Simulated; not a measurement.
# Se4Tl4, LDA: a self-consistent calculation at fixed positions

Program: an electronic-structure code (development build), plane waves with its own PAW datasets. The cell is a crystal's, with a point defect. It was generated, and needn't be a real material.

## Input

Lengths are in Å, energies in eV and positions fractional. Keys for the starting density, mixing and convergence are left out.

```yaml
crystal:
  lattice:
    - [-4.101394, 4.101131, 3.580039]
    - [4.102037, -4.100122, 3.579619]
    - [4.10171, 4.100438, -3.578882]
  atoms:
    - { symbol: Se, position: [0.253674, 0.254281, 0.004735] }
    - { symbol: Tl, position: [0.760316, 0.741948, 0.983122] }
    - { symbol: Tl, position: [0.714807, 0.246279, 0.515441] }
    - { symbol: Tl, position: [0.293718, 0.768584, 0.489383] }
    - { symbol: Tl, position: [0.68329, 0.152053, 0.847116] }
    - { symbol: Se, position: [0.142521, 0.320211, 0.459896] }
    - { symbol: Se, position: [0.297135, 0.819563, 0.147792] }
    - { symbol: Se, position: [0.79987, 0.642811, 0.459484] }
kpoints:
  mp_grid: { grid: [4, 4, 3], shift: [0.0, 0.0, 0.0] }
magnetization:
  spin_polarized: false
scf:
  occupations: { method: fermi_dirac, width: 0.0895 }
  lower_state_search: "off"
hamiltonian:
  pseudopotentials: { kind: paw }
  xc: lda
basis:
  ecutwfc: 420
```

## Result

- Free energy: -66116.3169 eV per cell, -8264.5396 eV per atom (its zero depends on the PAW datasets)
- Energy extrapolated to zero smearing: -66116.2229 eV per cell
- Valence electrons: 116
- k-points at the start of the run: 26
- Spin: not polarised

Electrons near each atom are the smooth valence density's integral over a sphere (radii in Å: Se 1.40, Tl 1.40). The spheres may overlap, only waves up to 11 Å⁻¹ are summed, and the values aren't ionic charges.

| Atom | Electrons |
|---|---|
| Se 1 | 14.57 |
| Tl 2 | 11.13 |
| Tl 3 | 11.42 |
| Tl 4 | 11.49 |
| Tl 5 | 11.39 |
| Se 6 | 14.79 |
| Se 7 | 14.92 |
| Se 8 | 14.79 |

Long-wave Fourier components of the smooth valence density, as its integral over the cell times exp(-iG·r), in electrons:

| h k l | d, Å | Re | Im |
|---|---|---|---|
| 0 0 1 | 5.800 | -9.40 | -8.77 |
| 1 -1 0 | 5.800 | -6.53 | -0.58 |
| 0 1 0 | 5.395 | -2.27 | -1.21 |
| 1 0 0 | 5.394 | 0.06 | -5.09 |
| 1 0 -1 | 5.394 | 8.84 | -5.36 |
| 0 1 -1 | 5.393 | 2.02 | -2.96 |
| 1 -1 -1 | 4.102 | 16.7 | -1.53 |
| 1 -1 1 | 4.101 | 12.0 | -1.44 |
| 1 1 -1 | 3.580 | 8.99 | 6.06 |
| 0 1 1 | 3.265 | 28.3 | 2.76 |
| 1 0 1 | 3.265 | -26.4 | -11.1 |
| 1 -2 0 | 3.265 | -34.5 | 9.61 |
| 2 -1 -1 | 3.265 | -40.9 | -1.47 |
| 2 -1 0 | 3.265 | 32.9 | 5.47 |

This state isn't known to be the ground state.
